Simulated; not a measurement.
# Sm2Cr2C8, PBE: a self-consistent calculation at fixed positions

Program: an electronic-structure code (development build), plane waves with its own PAW datasets. The cell is a known structure type with other elements put in, at an estimated volume. It was generated, and needn't be a real material.

## Input

Lengths are in Å, energies in eV and positions fractional. Keys for the starting density, mixing and convergence are left out.

```yaml
crystal:
  lattice:
    - [-3.56824, 3.56824, 3.136258]
    - [3.56824, -3.56824, 3.136258]
    - [3.56824, 3.56824, -3.136258]
  atoms:
    - { symbol: Sm, position: [0.0, 0.0, 0.0] }
    - { symbol: Sm, position: [0.75, 0.25, 0.5] }
    - { symbol: Cr, position: [0.5, 0.5, 0.0] }
    - { symbol: Cr, position: [0.25, 0.75, 0.5] }
    - { symbol: C, position: [0.514, 0.332, 0.182] }
    - { symbol: C, position: [0.082, 0.4, 0.318] }
    - { symbol: C, position: [0.15, 0.332, 0.818] }
    - { symbol: C, position: [0.082, 0.764, 0.682] }
    - { symbol: C, position: [0.236, 0.918, 0.318] }
    - { symbol: C, position: [0.668, 0.486, 0.818] }
    - { symbol: C, position: [0.6, 0.918, 0.682] }
    - { symbol: C, position: [0.668, 0.85, 0.182] }
kpoints:
  mp_grid: { grid: [4, 4, 4], shift: [0.5, 0.5, 0.5] }
magnetization:
  spin_polarized: false
scf:
  occupations: { method: fermi_dirac, width: 0.0855 }
  lower_state_search: "off"
hamiltonian:
  pseudopotentials: { kind: paw }
  xc: pbe
basis:
  ecutwfc: 420
```

## Result

- Free energy: -25221.2721 eV per cell, -2101.7727 eV per atom (its zero depends on the PAW datasets)
- Energy extrapolated to zero smearing: -25220.9324 eV per cell
- Valence electrons: 92
- k-points at the start of the run: 11
- Spin: not polarised

Electrons near each atom are the smooth valence density's integral over a sphere (radii in Å: Sm 1.40, Cr 1.40, C 1.06). The spheres may overlap, only waves up to 11 Å⁻¹ are summed, and the values aren't ionic charges.

| Atom | Electrons |
|---|---|
| Sm 1 | 14.11 |
| Sm 2 | 14.11 |
| Cr 3 | 16.08 |
| Cr 4 | 16.08 |
| C 5 | 3.77 |
| C 6 | 3.77 |
| C 7 | 3.77 |
| C 8 | 3.77 |
| C 9 | 3.77 |
| C 10 | 3.77 |
| C 11 | 3.77 |
| C 12 | 3.77 |

Long-wave Fourier components of the smooth valence density, as its integral over the cell times exp(-iG·r), in electrons:

| h k l | d, Å | Re | Im |
|---|---|---|---|
| 0 1 0 | 4.711 | -0.86 | 0.86 |
| 0 1 -1 | 4.711 | -0.86 | -0.86 |
| 1 0 0 | 4.711 | -0.86 | -0.86 |
| 1 0 -1 | 4.711 | -0.86 | 0.86 |
| 1 -1 -1 | 3.568 | 44.7 | 0.00 |
| 1 -1 1 | 3.568 | 44.7 | 0.00 |
| 0 1 1 | 2.845 | -4.49 | -4.49 |
| 0 1 -2 | 2.845 | -4.49 | 4.49 |
| 1 0 -2 | 2.845 | -4.49 | -4.49 |
| 1 -2 0 | 2.845 | -4.49 | 4.49 |
| 1 -2 1 | 2.845 | -4.49 | -4.49 |
| 2 -1 0 | 2.845 | -4.49 | 4.49 |
| 2 -1 -1 | 2.845 | -4.49 | -4.49 |
| 1 0 1 | 2.845 | -4.49 | 4.49 |

This state isn't known to be the ground state.
